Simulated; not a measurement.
# NBrSr2, a composed functional: a self-consistent calculation at fixed positions

Program: an electronic-structure code (development build), plane waves with its own PAW datasets. The cell is a known structure type with other elements put in, then strained and with its atoms displaced. It was generated, and needn't be a real material.

## Input

Lengths are in Å, energies in eV and positions fractional. Keys for the starting density, mixing and convergence are left out.

```yaml
crystal:
  lattice:
    - [1.859274, 3.358232, 0.013849]
    - [-1.965471, 3.419545, 0.012831]
    - [0.037223, -2.231665, 7.059933]
  atoms:
    - { symbol: "N", position: [0.514962, 0.514403, 0.501206] }
    - { symbol: Br, position: [0.985773, 0.019334, 0.99297] }
    - { symbol: Sr, position: [0.208251, 0.237613, 0.686567] }
    - { symbol: Sr, position: [0.763658, 0.760592, 0.294228] }
kpoints:
  mp_grid: { grid: [3, 3, 2], shift: [0, 0, 0] }
magnetization:
  spin_polarized: false
scf:
  occupations: { method: gaussian, width: 0.1262 }
hamiltonian:
  pseudopotentials: { kind: paw }
  xc:
    exchange: hjs_pbesol
    correlation: pbesol
    exx: { coeff: 0.274, omega: 0.192 }
basis:
  ecutwfc: 420
```

## Result

The hybrid ran on the mesh above. Its free energy and density were then corrected to a 6×5×3 mesh, by adding the change that a PBEsol run showed between the two meshes.

- Free energy: -10160.3650 eV per cell, -2540.0913 eV per atom (its zero depends on the PAW datasets)
- Valence electrons: 32
- k-points at the start of the run: 10
- Spin: not polarised

Electrons near each atom are the smooth valence density's integral over a sphere (radii in Å: N 1.02, Br 1.40, Sr 1.40). The spheres may overlap, only waves up to 11 Å⁻¹ are summed, and the values aren't ionic charges.

| Atom | Electrons |
|---|---|
| N 1 | 4.69 |
| Br 2 | 6.21 |
| Sr 3 | 8.16 |
| Sr 4 | 8.11 |

Long-wave Fourier components of the smooth valence density, as the integral over the cell of the density times exp(-iG·r), in electrons:

| h k l | d, Å | Re | Im |
|---|---|---|---|
| 0 0 1 | 7.069 | -4.59 | -0.02 |
| 0 0 2 | 3.534 | -0.76 | -0.78 |
| 1 1 -1 | 3.341 | 0.51 | 0.48 |
| 0 1 0 | 3.336 | 0.25 | -0.07 |
| 1 0 0 | 3.249 | 1.19 | 0.81 |
| 1 1 0 | 3.234 | -2.75 | -1.73 |
| 0 1 -1 | 3.214 | -2.72 | -0.32 |
| 1 0 -1 | 3.134 | -2.87 | -0.44 |
| 0 1 1 | 2.852 | 14.1 | -0.02 |
| 1 1 -2 | 2.844 | 13.9 | -1.13 |
| 1 0 1 | 2.798 | 13.2 | 1.08 |
| 1 1 1 | 2.657 | 3.48 | 1.25 |
| 0 1 -2 | 2.637 | 3.47 | -0.72 |
| 1 0 -2 | 2.592 | 2.75 | 0.13 |

This state isn't known to be the ground state.
